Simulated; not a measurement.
# Se2CrK, a composed functional: a self-consistent calculation at fixed positions

Program: an electronic-structure code (development build), plane waves with its own PAW datasets. The cell matches entry 4004049 of the Crystallography Open Database, at 0.984 times its volume per atom.

## Input

Lengths are in Å, energies in eV and positions fractional. Keys for the starting density, mixing and convergence are left out.

```yaml
crystal:
  lattice:
    - [0.0, 3.780834, 0.0]
    - [3.274611, -1.890417, 0.0]
    - [-1.089969, 1.890417, -7.352595]
  atoms:
    - { symbol: Se, position: [0.77273, 0.72715, 0.18169] }
    - { symbol: Se, position: [0.22727, 0.27285, 0.81831] }
    - { symbol: Cr, position: [0.5, 0.0, 0.0], spin: 3.0 }
    - { symbol: K, position: [0.0, 0.5, 0.5] }
kpoints:
  mp_grid: { grid: [3, 3, 1], shift: [0, 0, 0] }
magnetization:
  spin_polarized: true
scf:
  occupations: { method: fermi_dirac, width: 0.0338 }
hamiltonian:
  pseudopotentials: { kind: paw }
  xc: { preset: r2scan0, exx: 0.143 }
basis:
  ecutwfc: 500
```

## Result

The hybrid ran on the mesh above. Its free energy and density were then corrected to a 6×6×3 mesh, by adding the change that an r2SCAN run showed between the two meshes.

- Free energy: -15884.3129 eV per cell, -3971.0782 eV per atom (its zero depends on the PAW datasets)
- Valence electrons: 55
- k-points at the start of the run: 5
- Spin: collinear
- Total spin moment of the cell: about 3.0 μB

Electrons near each atom are the smooth valence density's integral over a sphere (radii in Å: Se 1.40, Cr 1.40, K 1.40). The spheres may overlap, only waves up to 11 Å⁻¹ are summed, and the values aren't ionic charges. The spin moments are the program's own, from other spheres that don't overlap.

| Atom | Electrons | Spin moment, μB |
|---|---|---|
| Se 1 | 15.18 | -0.13 |
| Se 2 | 15.18 | -0.13 |
| Cr 3 | 13.18 | 3.05 |
| K 4 | 7.90 | -0.01 |

Long-wave Fourier components of the smooth valence density, as its integral over the cell times exp(-iG·r), in electrons:

| h k l | d, Å | Re | Im |
|---|---|---|---|
| 0 0 1 | 7.353 | 17.4 | 0.00 |
| 0 0 2 | 3.676 | 0.14 | 0.00 |
| 0 1 0 | 3.239 | 1.09 | 0.00 |
| 1 0 0 | 3.239 | -1.11 | 0.00 |
| 1 -1 1 | 3.239 | -1.11 | 0.00 |
| 1 0 1 | 3.139 | 6.81 | 0.00 |
| 1 -1 0 | 3.139 | 6.81 | 0.00 |
| 0 1 -1 | 3.139 | -6.81 | 0.00 |
| 0 1 1 | 2.816 | 31.3 | 0.00 |
| 1 0 -1 | 2.815 | -31.3 | 0.00 |
| 1 -1 2 | 2.815 | -31.3 | 0.00 |
| 1 0 2 | 2.629 | 8.94 | 0.00 |
| 1 -1 -1 | 2.629 | 8.94 | 0.00 |
| 0 1 -2 | 2.629 | -8.93 | 0.00 |

This state isn't known to be the ground state.
